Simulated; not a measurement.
# Pr3Si6Au6, a composed functional: a self-consistent calculation at fixed positions

Program: an electronic-structure code (development build), plane waves with its own PAW datasets. The cell is a slab in vacuum. It was generated, and needn't be a real material.

## Input

Lengths are in Å, energies in eV and positions fractional. Keys for the starting density, mixing and convergence are left out.

```yaml
crystal:
  lattice:
    - [4.229459, 0.0, 0.0]
    - [2.031174, 5.444978, 0.0]
    - [0.0, 0.0, 21.475736]
  atoms:
    - { symbol: Pr, position: [0.073139, 0.75949, 0.16582] }
    - { symbol: Pr, position: [0.27911, 0.435954, 0.337715] }
    - { symbol: Pr, position: [0.395189, 0.142636, 0.520482] }
    - { symbol: Si, position: [0.637941, 0.690589, 0.046459] }
    - { symbol: Si, position: [0.801118, 0.384776, 0.225875] }
    - { symbol: Si, position: [0.954026, 0.098574, 0.40975] }
    - { symbol: Si, position: [0.441155, 0.076792, 0.089348] }
    - { symbol: Si, position: [0.620682, 0.766737, 0.268086] }
    - { symbol: Si, position: [0.770495, 0.493048, 0.458357] }
    - { symbol: Au, position: [0.236917, 0.454547, 0.022537] }
    - { symbol: Au, position: [0.429204, 0.145339, 0.206169] }
    - { symbol: Au, position: [0.553967, 0.859969, 0.383548] }
    - { symbol: Au, position: [0.834336, 0.298858, 0.111183] }
    - { symbol: Au, position: [0.970423, 0.001148, 0.29589] }
    - { symbol: Au, position: [0.072369, 0.735607, 0.47804] }
kpoints:
  mp_grid: { grid: [5, 4, 1], shift: [0.0, 0.5, 0.0] }
magnetization:
  spin_polarized: false
scf:
  occupations: { method: cold, width: 0.1446 }
  lower_state_search: "off"
hamiltonian:
  pseudopotentials: { kind: paw }
  xc: { exchange: { rpbe: 0.39, b88: 0.61 }, correlation: vwn5 }
basis:
  ecutwfc: 420
```

## Result

- Free energy: -104627.9054 eV per cell, -6975.1937 eV per atom (its zero depends on the PAW datasets)
- Energy extrapolated to zero smearing: -104627.8321 eV per cell
- Valence electrons: 177
- k-points at the start of the run: 10
- Spin: not polarised

Electrons near each atom are the smooth valence density's integral over a sphere (radii in Å: Pr 1.40, Si 1.40, Au 1.40). The spheres may overlap, only waves up to 11 Å⁻¹ are summed, and the values aren't ionic charges.

| Atom | Electrons |
|---|---|
| Pr 1 | 10.52 |
| Pr 2 | 10.48 |
| Pr 3 | 10.45 |
| Si 4 | 3.43 |
| Si 5 | 3.76 |
| Si 6 | 3.72 |
| Si 7 | 3.70 |
| Si 8 | 3.88 |
| Si 9 | 3.68 |
| Au 10 | 17.90 |
| Au 11 | 18.22 |
| Au 12 | 18.15 |
| Au 13 | 18.14 |
| Au 14 | 18.20 |
| Au 15 | 18.13 |

Long-wave Fourier components of the smooth valence density, as its integral over the cell times exp(-iG·r), in electrons:

| h k l | d, Å | Re | Im |
|---|---|---|---|
| 0 0 1 | 21.476 | -12.5 | -100 |
| 0 0 2 | 10.738 | 12.0 | -2.58 |
| 0 0 3 | 7.159 | -9.03 | -22.4 |
| 0 1 0 | 5.445 | 11.2 | -5.27 |
| 0 0 4 | 5.369 | 12.0 | -6.56 |
| 0 1 1 | 5.278 | -32.8 | -46.6 |
| 0 1 -1 | 5.278 | -20.0 | -10.2 |
| 0 1 2 | 4.856 | -55.7 | 22.5 |
| 0 1 -2 | 4.856 | 1.17 | -1.96 |
| 0 1 3 | 4.334 | -0.75 | 20.2 |
| 0 1 -3 | 4.334 | -20.2 | -15.8 |
| 0 0 5 | 4.295 | -7.46 | -0.47 |
| 1 0 0 | 3.963 | 6.78 | -16.0 |
| 1 1 0 | 3.922 | -8.43 | 26.4 |

This state isn't known to be the ground state.
